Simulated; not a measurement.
# Eu2As2Ag2, a composed functional: a self-consistent calculation at fixed positions

Program: an electronic-structure code (development build), plane waves with its own PAW datasets. The cell is strained, with displaced atoms. It was generated, and needn't be a real material.

## Input

Lengths are in Å, energies in eV and positions fractional. Keys for the starting density, mixing and convergence are left out.

```yaml
crystal:
  lattice:
    - [2.218589, 3.845875, -0.001102]
    - [-2.226296, 3.850325, 0.000796]
    - [-0.003408, -0.000317, 7.972298]
  atoms:
    - { symbol: Eu, position: [0.041445, 0.998405, 0.003741], spin: 7.0 }
    - { symbol: Eu, position: [0.954867, 0.026347, 0.478458], spin: 7.0 }
    - { symbol: As, position: [0.396289, 0.295649, 0.270797] }
    - { symbol: As, position: [0.667385, 0.704306, 0.794193] }
    - { symbol: Ag, position: [0.350558, 0.355195, 0.751417] }
    - { symbol: Ag, position: [0.708734, 0.632374, 0.280459] }
kpoints:
  mp_grid: { grid: [5, 5, 3], shift: [0, 0, 0] }
magnetization:
  spin_polarized: true
scf:
  occupations: { method: gaussian, width: 0.0708 }
hamiltonian:
  pseudopotentials: { kind: paw }
  xc:
    exchange: pbe
    correlation: pbe
    exx: [{ coeff: 0.35, omega: 0.656 }, { coeff: 0.073 }]
basis:
  ecutwfc: 420
```

## Result

- Free energy: -42447.2107 eV per cell, -7074.5351 eV per atom (its zero depends on the PAW datasets)
- Energy extrapolated to zero smearing: -42447.2103 eV per cell
- Valence electrons: 102
- k-points at the start of the run: 38
- Spin: collinear
- Total spin moment of the cell: about 14.0 μB

Electrons near each atom are the smooth valence density's integral over a sphere (radii in Å: Eu 1.40, As 1.40, Ag 1.40). The spheres may overlap, only waves up to 11 Å⁻¹ are summed, and the values aren't ionic charges. The spin moments are the program's own, from other spheres that don't overlap.

| Atom | Electrons | Spin moment, μB |
|---|---|---|
| Eu 1 | 14.90 | 6.89 |
| Eu 2 | 14.97 | 6.84 |
| As 3 | 14.31 | -0.05 |
| As 4 | 14.21 | -0.05 |
| Ag 5 | 18.24 | -0.01 |
| Ag 6 | 18.32 | 0.00 |

Long-wave Fourier components of the smooth valence density, as its integral over the cell times exp(-iG·r), in electrons:

| h k l | d, Å | Re | Im |
|---|---|---|---|
| 0 0 1 | 7.972 | -1.05 | -2.49 |
| 0 0 2 | 3.986 | -26.6 | 17.8 |
| 0 1 0 | 3.852 | -2.14 | -2.60 |
| 1 1 0 | 3.848 | -1.16 | 2.76 |
| 1 0 0 | 3.846 | -4.88 | 5.67 |
| 0 1 1 | 3.470 | 1.54 | 3.19 |
| 0 1 -1 | 3.468 | 1.46 | 5.14 |
| 1 1 -1 | 3.466 | 6.41 | -3.62 |
| 1 1 1 | 3.465 | -7.15 | -6.82 |
| 1 0 -1 | 3.465 | -8.47 | -2.07 |
| 1 0 1 | 3.463 | 9.31 | -7.96 |
| 0 1 2 | 2.771 | 32.3 | -2.29 |
| 0 1 -2 | 2.769 | 42.6 | 4.25 |
| 1 0 -2 | 2.769 | 46.2 | 1.43 |

This state isn't known to be the ground state.
